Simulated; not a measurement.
# Gd4Ti2Si4C2, PBE: a self-consistent calculation at fixed positions

Program: an electronic-structure code (development build), plane waves with its own PAW datasets. The cell is a known structure type with other elements put in, at an estimated volume. It was generated, and needn't be a real material.

## Input

Lengths are in Å, energies in eV and positions fractional. Keys for the starting density, mixing and convergence are left out.

```yaml
crystal:
  lattice:
    - [7.055202, 0.0, 0.0]
    - [0.0, 7.055202, 0.0]
    - [0.0, 0.0, 4.238467]
  atoms:
    - { symbol: Gd, position: [0.17667, 0.67667, 0.5] }
    - { symbol: Gd, position: [0.32333, 0.17667, 0.5] }
    - { symbol: Gd, position: [0.82333, 0.32333, 0.5] }
    - { symbol: Gd, position: [0.67667, 0.82333, 0.5] }
    - { symbol: Ti, position: [0.0, 0.0, 0.0] }
    - { symbol: Ti, position: [0.5, 0.5, 0.0] }
    - { symbol: Si, position: [0.37504, 0.87504, 0.0] }
    - { symbol: Si, position: [0.12496, 0.37504, 0.0] }
    - { symbol: Si, position: [0.62496, 0.12496, 0.0] }
    - { symbol: Si, position: [0.87504, 0.62496, 0.0] }
    - { symbol: C, position: [0.0, 0.0, 0.5] }
    - { symbol: C, position: [0.5, 0.5, 0.5] }
kpoints:
  mp_grid: { grid: [3, 3, 4], shift: [0.0, 0.0, 0.5] }
magnetization:
  spin_polarized: false
scf:
  occupations: { method: fermi_dirac, width: 0.0102 }
  lower_state_search: "off"
hamiltonian:
  pseudopotentials: { kind: paw }
  xc: pbe
basis:
  ecutwfc: 420
```

## Result

- Free energy: -45351.6555 eV per cell, -3779.3046 eV per atom (its zero depends on the PAW datasets)
- Energy extrapolated to zero smearing: -45351.6437 eV per cell
- Valence electrons: 120
- k-points at the start of the run: 6
- Spin: not polarised

Electrons near each atom are the smooth valence density's integral over a sphere (radii in Å: Gd 1.40, Ti 1.40, Si 1.40, C 1.06). The spheres may overlap, only waves up to 11 Å⁻¹ are summed, and the values aren't ionic charges.

| Atom | Electrons |
|---|---|
| Gd 1 | 15.95 |
| Gd 2 | 15.95 |
| Gd 3 | 15.95 |
| Gd 4 | 15.95 |
| Ti 5 | 11.04 |
| Ti 6 | 11.04 |
| Si 7 | 3.41 |
| Si 8 | 3.41 |
| Si 9 | 3.41 |
| Si 10 | 3.41 |
| C 11 | 3.66 |
| C 12 | 3.66 |

Long-wave Fourier components of the smooth valence density, as its integral over the cell times exp(-iG·r), in electrons:

| h k l | d, Å | Re | Im |
|---|---|---|---|
| 1 1 0 | 4.989 | 9.72 | 0.00 |
| 1 -1 0 | 4.989 | 9.72 | 0.00 |
| 0 0 1 | 4.239 | -32.9 | 0.00 |
| 0 2 0 | 3.528 | -6.89 | 0.00 |
| 2 0 0 | 3.528 | -6.89 | 0.00 |
| 1 1 1 | 3.230 | 16.4 | 0.00 |
| 1 1 -1 | 3.230 | 16.4 | 0.00 |
| 1 -1 1 | 3.230 | 16.4 | 0.00 |
| 1 -1 -1 | 3.230 | 16.4 | 0.00 |
| 1 2 0 | 3.155 | -27.6 | 0.00 |
| 1 -2 0 | 3.155 | 27.6 | 0.00 |
| 2 1 0 | 3.155 | 27.6 | 0.00 |
| 2 -1 0 | 3.155 | -27.6 | 0.00 |
| 0 2 1 | 2.711 | 32.2 | 0.00 |

A later search on this cell and these settings reached a state 3.4 meV per atom lower, so the state above isn't the ground state.
